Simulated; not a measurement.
# Mo6NaSe8, a composed functional: a self-consistent calculation at fixed positions

Program: an electronic-structure code (development build), plane waves with its own PAW datasets. The cell is strained, with displaced atoms. It was generated, and needn't be a real material.

## Input

Lengths are in Å, energies in eV and positions fractional. Keys for the starting density, mixing and convergence are left out.

```yaml
crystal:
  lattice:
    - [4.847314, 2.789691, 4.029406]
    - [-4.903576, 2.836965, 4.064906]
    - [0.01281, -5.695927, 4.096168]
  atoms:
    - { symbol: Mo, position: [0.413971, 0.563578, 0.228823] }
    - { symbol: Mo, position: [0.217406, 0.415424, 0.563559] }
    - { symbol: Mo, position: [0.556235, 0.230935, 0.409314] }
    - { symbol: Mo, position: [0.576517, 0.452114, 0.752514] }
    - { symbol: Mo, position: [0.749431, 0.581737, 0.424269] }
    - { symbol: Mo, position: [0.446167, 0.762069, 0.598047] }
    - { symbol: Na, position: [0.0046, 0.998389, 0.993395] }
    - { symbol: Se, position: [0.754123, 0.38371, 0.117405] }
    - { symbol: Se, position: [0.107729, 0.757888, 0.356035] }
    - { symbol: Se, position: [0.376768, 0.119653, 0.751703] }
    - { symbol: Se, position: [0.246761, 0.632451, 0.892069] }
    - { symbol: Se, position: [0.868405, 0.224716, 0.612768] }
    - { symbol: Se, position: [0.598668, 0.903419, 0.250589] }
    - { symbol: Se, position: [0.239137, 0.215059, 0.22843] }
    - { symbol: Se, position: [0.767066, 0.773538, 0.767112] }
kpoints:
  mp_grid: { grid: [3, 3, 3], shift: [0.5, 0.5, 0.5] }
magnetization:
  spin_polarized: false
scf:
  occupations: { method: fermi_dirac }
  lower_state_search: "off"
hamiltonian:
  pseudopotentials: { kind: paw }
  xc: { exchange: { rpw86: 0.2, rpbe: 0.8 }, correlation: lyp }
basis:
  ecutwfc: 420
```

## Result

- Free energy: -75148.0397 eV per cell, -5009.8693 eV per atom (its zero depends on the PAW datasets)
- Energy extrapolated to zero smearing: -75147.8883 eV per cell
- Valence electrons: 221
- k-points at the start of the run: 14
- Spin: not polarised

Electrons near each atom are the smooth valence density's integral over a sphere (radii in Å: Mo 1.40, Na 1.40, Se 1.40). The spheres may overlap, only waves up to 11 Å⁻¹ are summed, and the values aren't ionic charges.

| Atom | Electrons |
|---|---|
| Mo 1 | 12.58 |
| Mo 2 | 12.46 |
| Mo 3 | 12.71 |
| Mo 4 | 12.65 |
| Mo 5 | 12.62 |
| Mo 6 | 12.67 |
| Na 7 | 8.25 |
| Se 8 | 15.10 |
| Se 9 | 15.01 |
| Se 10 | 15.07 |
| Se 11 | 15.09 |
| Se 12 | 15.05 |
| Se 13 | 15.10 |
| Se 14 | 15.06 |
| Se 15 | 15.10 |

Long-wave Fourier components of the smooth valence density, as its integral over the cell times exp(-iG·r), in electrons:

| h k l | d, Å | Re | Im |
|---|---|---|---|
| 0 0 1 | 7.015 | -27.0 | -2.56 |
| 0 1 0 | 6.972 | -23.5 | 0.85 |
| 1 0 0 | 6.892 | -31.7 | -0.62 |
| 0 1 1 | 4.966 | 3.08 | 3.71 |
| 1 0 1 | 4.951 | 6.24 | -4.57 |
| 1 1 0 | 4.928 | 7.72 | -0.83 |
| 0 1 -1 | 4.924 | 8.33 | 3.50 |
| 1 0 -1 | 4.882 | 11.0 | -4.19 |
| 1 -1 0 | 4.875 | 7.48 | -1.63 |
| 1 1 1 | 4.063 | 12.5 | 0.13 |
| 1 -1 1 | 4.011 | 0.92 | 2.97 |
| 1 1 -1 | 4.002 | 10.9 | -0.95 |
| 1 -1 -1 | 3.996 | 13.8 | -7.38 |
| 0 0 2 | 3.507 | -36.7 | -1.60 |

This state isn't known to be the ground state.
